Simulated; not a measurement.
# Ir4Sr2, RPBE: a self-consistent calculation at fixed positions

Program: an electronic-structure code (development build), plane waves with its own PAW datasets. The cell matches entry 2310983 of the Crystallography Open Database, at 1.004 times its volume per atom.

## Input

Lengths are in Å, energies in eV and positions fractional. Keys for the starting density, mixing and convergence are left out.

```yaml
crystal:
  lattice:
    - [0.0, 3.85548587, 3.85548587]
    - [3.85548587, 0.0, 3.85548587]
    - [3.85548587, 3.85548587, 0.0]
  atoms:
    - { symbol: Ir, position: [0.625, 0.625, 0.625] }
    - { symbol: Ir, position: [0.125, 0.625, 0.625] }
    - { symbol: Ir, position: [0.625, 0.625, 0.125] }
    - { symbol: Ir, position: [0.625, 0.125, 0.625] }
    - { symbol: Sr, position: [0.0, 0.0, 0.0] }
    - { symbol: Sr, position: [0.25, 0.25, 0.25] }
kpoints:
  mp_grid: { grid: [4, 4, 4], shift: [0.0, 0.0, 0.0] }
magnetization:
  spin_polarized: false
scf:
  occupations: { method: fermi_dirac }
  lower_state_search: "off"
hamiltonian:
  pseudopotentials: { kind: paw }
  xc: rpbe
basis:
  ecutwfc: 420
```

## Result

- Free energy: -54898.4047 eV per cell, -9149.7341 eV per atom (its zero depends on the PAW datasets)
- Energy extrapolated to zero smearing: -54898.3148 eV per cell
- Valence electrons: 88
- k-points at the start of the run: 8
- Spin: not polarised

Electrons near each atom are the smooth valence density's integral over a sphere (radii in Å: Ir 1.40, Sr 1.40). The spheres may overlap, only waves up to 11 Å⁻¹ are summed, and the values aren't ionic charges.

| Atom | Electrons |
|---|---|
| Ir 1 | 15.99 |
| Ir 2 | 15.99 |
| Ir 3 | 15.99 |
| Ir 4 | 15.99 |
| Sr 5 | 8.24 |
| Sr 6 | 8.24 |

Long-wave Fourier components of the smooth valence density, as its integral over the cell times exp(-iG·r), in electrons:

| h k l | d, Å | Re | Im |
|---|---|---|---|
| 0 1 0 | 4.452 | -11.9 | 11.9 |
| 1 0 0 | 4.452 | -11.9 | 11.9 |
| 1 1 1 | 4.452 | -11.9 | -11.9 |
| 0 0 1 | 4.452 | -11.9 | 11.9 |
| 1 -1 0 | 2.726 | 7.98 | 0.00 |
| 0 1 -1 | 2.726 | 7.98 | 0.00 |
| 1 0 -1 | 2.726 | 7.98 | 0.00 |
| 1 2 1 | 2.726 | 7.98 | 0.00 |
| 2 1 1 | 2.726 | 7.98 | 0.00 |
| 1 1 2 | 2.726 | 7.98 | 0.00 |
| 0 2 1 | 2.325 | 13.5 | 13.5 |
| 1 2 0 | 2.325 | 13.5 | 13.5 |
| 1 -1 1 | 2.325 | 13.5 | -13.5 |
| 1 -1 -1 | 2.325 | 13.5 | 13.5 |

This state isn't known to be the ground state.
